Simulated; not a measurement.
# Zn4In2Ga4, r2SCAN: a self-consistent calculation at fixed positions

Program: an electronic-structure code (development build), plane waves with its own PAW datasets. The cell is a known structure type with other elements put in, at an estimated volume. It was generated, and needn't be a real material.

## Input

Lengths are in Å, energies in eV and positions fractional. Keys for the starting density, mixing and convergence are left out.

```yaml
crystal:
  lattice:
    - [6.754264, 0.0, 0.0]
    - [0.0, 6.754264, 0.0]
    - [0.0, 0.0, 3.901607]
  atoms:
    - { symbol: Zn, position: [0.17864, 0.67864, 0.5] }
    - { symbol: Zn, position: [0.32136, 0.17864, 0.5] }
    - { symbol: Zn, position: [0.82136, 0.32136, 0.5] }
    - { symbol: Zn, position: [0.67864, 0.82136, 0.5] }
    - { symbol: In, position: [0.0, 0.0, 0.0] }
    - { symbol: In, position: [0.5, 0.5, 0.0] }
    - { symbol: Ga, position: [0.37987, 0.87987, 0.0] }
    - { symbol: Ga, position: [0.12013, 0.37987, 0.0] }
    - { symbol: Ga, position: [0.62013, 0.12013, 0.0] }
    - { symbol: Ga, position: [0.87987, 0.62013, 0.0] }
kpoints:
  mp_grid: { grid: [3, 3, 5], shift: [0.0, 0.0, 0.5] }
magnetization:
  spin_polarized: false
scf:
  occupations: { method: fermi_dirac, width: 0.011 }
  lower_state_search: "off"
hamiltonian:
  pseudopotentials: { kind: paw }
  xc: r2scan
basis:
  ecutwfc: 500
```

## Result

- Free energy: -39684.7376 eV per cell, -3968.4738 eV per atom (its zero depends on the PAW datasets)
- Energy extrapolated to zero smearing: -39684.7355 eV per cell
- Valence electrons: 126
- k-points at the start of the run: 9
- Spin: not polarised

Electrons near each atom are the smooth valence density's integral over a sphere (radii in Å: Zn 1.40, In 1.40, Ga 1.40). The spheres may overlap, only waves up to 11 Å⁻¹ are summed, and the values aren't ionic charges.

| Atom | Electrons |
|---|---|
| Zn 1 | 11.07 |
| Zn 2 | 11.07 |
| Zn 3 | 11.07 |
| Zn 4 | 11.07 |
| In 5 | 11.60 |
| In 6 | 11.60 |
| Ga 7 | 12.24 |
| Ga 8 | 12.24 |
| Ga 9 | 12.24 |
| Ga 10 | 12.24 |

Long-wave Fourier components of the smooth valence density, as its integral over the cell times exp(-iG·r), in electrons:

| h k l | d, Å | Re | Im |
|---|---|---|---|
| 1 1 0 | 4.776 | -10.8 | 0.00 |
| 1 -1 0 | 4.776 | -10.8 | 0.00 |
| 0 0 1 | 3.902 | 21.4 | 0.00 |
| 0 2 0 | 3.377 | -3.46 | 0.00 |
| 2 0 0 | 3.377 | -3.46 | 0.00 |
| 1 1 1 | 3.022 | 2.24 | 0.00 |
| 1 1 -1 | 3.022 | 2.24 | 0.00 |
| 1 -1 1 | 3.022 | 2.24 | 0.00 |
| 1 -1 -1 | 3.022 | 2.24 | 0.00 |
| 1 2 0 | 3.021 | 1.18 | 0.00 |
| 1 -2 0 | 3.021 | -1.18 | 0.00 |
| 2 1 0 | 3.021 | -1.18 | 0.00 |
| 2 -1 0 | 3.021 | 1.18 | 0.00 |
| 0 2 1 | 2.553 | 34.1 | 0.00 |

This state isn't known to be the ground state.
